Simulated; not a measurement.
# CaSn3, r2SCAN: a self-consistent calculation at fixed positions

Program: an electronic-structure code (development build), plane waves with its own PAW datasets. The cell is strained, with displaced atoms. It was generated, and needn't be a real material.

## Input

Lengths are in Å, energies in eV and positions fractional. Keys for the starting density, mixing and convergence are left out.

```yaml
crystal:
  lattice:
    - [4.842365, -0.002936, 0.011754]
    - [-0.002936, 4.812145, -0.007059]
    - [0.011754, -0.007059, 4.836344]
  atoms:
    - { symbol: Ca, position: [0.955606, 0.995794, 0.040061] }
    - { symbol: Sn, position: [0.969135, 0.552766, 0.531539] }
    - { symbol: Sn, position: [0.475095, 0.013456, 0.537181] }
    - { symbol: Sn, position: [0.505988, 0.481111, 0.993885] }
kpoints:
  mp_grid: { grid: [4, 4, 4], shift: [0.0, 0.5, 0.0] }
magnetization:
  spin_polarized: false
scf:
  occupations: { method: gaussian, width: 0.181 }
  lower_state_search: "off"
hamiltonian:
  pseudopotentials: { kind: paw }
  xc: r2scan
basis:
  ecutwfc: 500
```

## Result

- Free energy: -19938.8484 eV per cell, -4984.7121 eV per atom (its zero depends on the PAW datasets)
- Energy extrapolated to zero smearing: -19938.8407 eV per cell
- Valence electrons: 52
- k-points at the start of the run: 32
- Spin: not polarised

Electrons near each atom are the smooth valence density's integral over a sphere (radii in Å: Ca 1.40, Sn 1.40). The spheres may overlap, only waves up to 11 Å⁻¹ are summed, and the values aren't ionic charges.

| Atom | Electrons |
|---|---|
| Ca 1 | 8.42 |
| Sn 2 | 12.16 |
| Sn 3 | 12.17 |
| Sn 4 | 12.17 |

Long-wave Fourier components of the smooth valence density, as the integral over the cell of the density times exp(-iG·r), in electrons:

| h k l | d, Å | Re | Im |
|---|---|---|---|
| 1 0 0 | 4.842 | -3.84 | 2.92 |
| 0 0 1 | 4.836 | -3.21 | 3.25 |
| 0 1 0 | 4.812 | -2.82 | 1.56 |
| 1 0 1 | 3.430 | -2.98 | -0.48 |
| 0 1 -1 | 3.416 | -3.14 | -1.58 |
| 1 -1 0 | 3.415 | -1.77 | -6.57 |
| 1 0 -1 | 3.414 | -3.76 | 3.78 |
| 1 1 0 | 3.411 | -3.15 | 3.19 |
| 0 1 1 | 3.406 | -3.77 | -4.49 |
| 1 -1 1 | 2.797 | 27.6 | 1.62 |
| 1 1 1 | 2.789 | 27.5 | -2.54 |
| 1 1 -1 | 2.786 | 26.8 | 5.82 |
| 1 -1 -1 | 2.783 | 24.4 | 9.53 |
| 2 0 0 | 2.421 | 22.7 | 6.45 |

This state isn't known to be the ground state.
